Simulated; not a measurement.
# CsF6Nb, r2SCAN: a self-consistent calculation at fixed positions

Program: an electronic-structure code (development build), plane waves with its own PAW datasets. The cell is strained, with displaced atoms. It was generated, and needn't be a real material.

## Input

Lengths are in Å, energies in eV and positions fractional. Keys for the starting density, mixing and convergence are left out.

```yaml
crystal:
  lattice:
    - [3.873016, 2.133248, 2.694038]
    - [-3.895874, 2.260309, 2.621034]
    - [0.09861, -4.486859, 2.735408]
  atoms:
    - { symbol: Cs, position: [0.001522, 0.995372, 0.998953] }
    - { symbol: F, position: [0.212174, 0.586904, 0.302189] }
    - { symbol: F, position: [0.307546, 0.204732, 0.583605] }
    - { symbol: F, position: [0.580749, 0.305285, 0.207468] }
    - { symbol: F, position: [0.787297, 0.424844, 0.697556] }
    - { symbol: F, position: [0.693712, 0.79281, 0.421067] }
    - { symbol: F, position: [0.41448, 0.694785, 0.796398] }
    - { symbol: Nb, position: [0.501416, 0.509288, 0.497751] }
kpoints:
  mp_grid: { grid: [4, 4, 4], shift: [0.0, 0.0, 0.0] }
magnetization:
  spin_polarized: false
scf:
  occupations: { method: gaussian, width: 0.152 }
  lower_state_search: "off"
hamiltonian:
  pseudopotentials: { kind: paw }
  xc: r2scan
basis:
  ecutwfc: 500
```

## Result

- Free energy: -15117.7087 eV per cell, -1889.7136 eV per atom (its zero depends on the PAW datasets)
- Energy extrapolated to zero smearing: -15117.7087 eV per cell
- Valence electrons: 64
- k-points at the start of the run: 36
- Spin: not polarised

Electrons near each atom are the smooth valence density's integral over a sphere (radii in Å: Cs 1.40, F 0.96, Nb 1.40). The spheres may overlap, only waves up to 11 Å⁻¹ are summed, and the values aren't ionic charges.

| Atom | Electrons |
|---|---|
| Cs 1 | 6.69 |
| F 2 | 6.79 |
| F 3 | 6.78 |
| F 4 | 6.80 |
| F 5 | 6.78 |
| F 6 | 6.83 |
| F 7 | 6.80 |
| Nb 8 | 12.94 |

Long-wave Fourier components of the smooth valence density, as the integral over the cell of the density times exp(-iG·r), in electrons:

| h k l | d, Å | Re | Im |
|---|---|---|---|
| 0 0 1 | 5.198 | -15.7 | 0.06 |
| 0 1 0 | 5.129 | -16.0 | 1.12 |
| 1 0 0 | 5.123 | -16.5 | -0.15 |
| 0 1 -1 | 3.918 | 11.8 | -0.44 |
| 1 -1 0 | 3.882 | 12.1 | -0.27 |
| 1 0 -1 | 3.810 | 12.1 | -0.46 |
| 1 0 1 | 3.507 | 11.5 | -0.14 |
| 0 1 1 | 3.432 | 10.9 | -0.35 |
| 1 1 0 | 3.413 | 11.6 | -0.45 |
| 1 -1 1 | 3.167 | -9.11 | -0.02 |
| 1 1 -1 | 3.060 | -9.07 | 1.08 |
| 1 -1 -1 | 3.057 | -9.88 | -0.33 |
| 1 1 1 | 2.683 | 22.1 | 0.01 |
| 0 0 2 | 2.599 | -3.59 | 0.22 |

This state isn't known to be the ground state.
